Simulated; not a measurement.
# Pt8Dy4, PBE: a self-consistent calculation at fixed positions

Program: an electronic-structure code (development build), plane waves with its own PAW datasets. The cell matches entry 2310275 of the Crystallography Open Database, at 0.965 times its volume per atom.

## Input

Lengths are in Å, energies in eV and positions fractional. Keys for the starting density, mixing and convergence are left out.

```yaml
crystal:
  lattice:
    - [3.75282135, 3.75282135, 7.50564269]
    - [7.50564269, 3.75282135, 3.75282135]
    - [3.75282135, 7.50564269, 3.75282135]
  atoms:
    - { symbol: Pt, position: [0.3125, 0.3125, 0.3125] }
    - { symbol: Pt, position: [0.8125, 0.8125, 0.8125] }
    - { symbol: Pt, position: [0.0625, 0.5625, 0.0625] }
    - { symbol: Pt, position: [0.5625, 0.0625, 0.5625] }
    - { symbol: Pt, position: [0.0625, 0.5625, 0.5625] }
    - { symbol: Pt, position: [0.5625, 0.0625, 0.0625] }
    - { symbol: Pt, position: [0.0625, 0.0625, 0.5625] }
    - { symbol: Pt, position: [0.5625, 0.5625, 0.0625] }
    - { symbol: Dy, position: [0.0, 0.0, 0.0], spin: 5.0 }
    - { symbol: Dy, position: [0.5, 0.5, 0.5], spin: -5.0 }
    - { symbol: Dy, position: [0.125, 0.125, 0.125], spin: 5.0 }
    - { symbol: Dy, position: [0.625, 0.625, 0.625], spin: -5.0 }
kpoints:
  mp_grid: { grid: [4, 4, 4], shift: [0.5, 0.5, 0.5] }
magnetization:
  spin_polarized: true
scf:
  occupations: { method: fermi_dirac, width: 0.0379 }
hamiltonian:
  pseudopotentials: { kind: paw }
  xc: pbe
basis:
  ecutwfc: 420
```

## Result

- Free energy: -142617.7181 eV per cell, -11884.8098 eV per atom (its zero depends on the PAW datasets)
- Energy extrapolated to zero smearing: -142617.6380 eV per cell
- Valence electrons: 224
- k-points at the start of the run: 10
- Spin: collinear

Electrons near each atom are the smooth valence density's integral over a sphere (radii in Å: Pt 1.40, Dy 1.40). The spheres may overlap, only waves up to 11 Å⁻¹ are summed, and the values aren't ionic charges. The spin moments are the program's own, from other spheres that don't overlap.

| Atom | Electrons | Spin moment, μB |
|---|---|---|
| Pt 1 | 17.28 | 0.00 |
| Pt 2 | 17.28 | 0.00 |
| Pt 3 | 17.28 | 0.01 |
| Pt 4 | 17.28 | -0.01 |
| Pt 5 | 17.28 | -0.01 |
| Pt 6 | 17.28 | 0.01 |
| Pt 7 | 17.28 | 0.01 |
| Pt 8 | 17.28 | -0.01 |
| Dy 9 | 17.93 | 4.65 |
| Dy 10 | 17.93 | -4.65 |
| Dy 11 | 17.93 | 4.65 |
| Dy 12 | 17.93 | -4.65 |

Long-wave Fourier components of the smooth valence density, as its integral over the cell times exp(-iG·r), in electrons:

| h k l | d, Å | Re | Im |
|---|---|---|---|
| 2 2 2 | 4.333 | -8.51 | -8.51 |
| 0 1 1 | 4.333 | -8.51 | 8.51 |
| 1 0 1 | 4.333 | -8.51 | 8.51 |
| 1 1 0 | 4.333 | -8.51 | 8.51 |
| 3 3 2 | 2.654 | 45.6 | 0.00 |
| 2 3 3 | 2.654 | 45.6 | 0.00 |
| 3 2 3 | 2.654 | 45.6 | 0.00 |
| 0 1 -1 | 2.654 | 45.6 | 0.00 |
| 1 0 -1 | 2.654 | 45.6 | 0.00 |
| 1 -1 0 | 2.654 | 45.6 | 0.00 |
| 3 4 3 | 2.263 | 41.8 | -41.8 |
| 3 3 4 | 2.263 | 41.8 | -41.8 |
| 4 3 3 | 2.263 | 41.8 | -41.8 |
| 1 2 3 | 2.263 | 41.8 | 41.8 |

A later search on this cell and these settings reached a state 1.6 meV per atom lower, so the state above isn't the ground state. An open f shell has many self-consistent states, and a run often ends in a higher one.
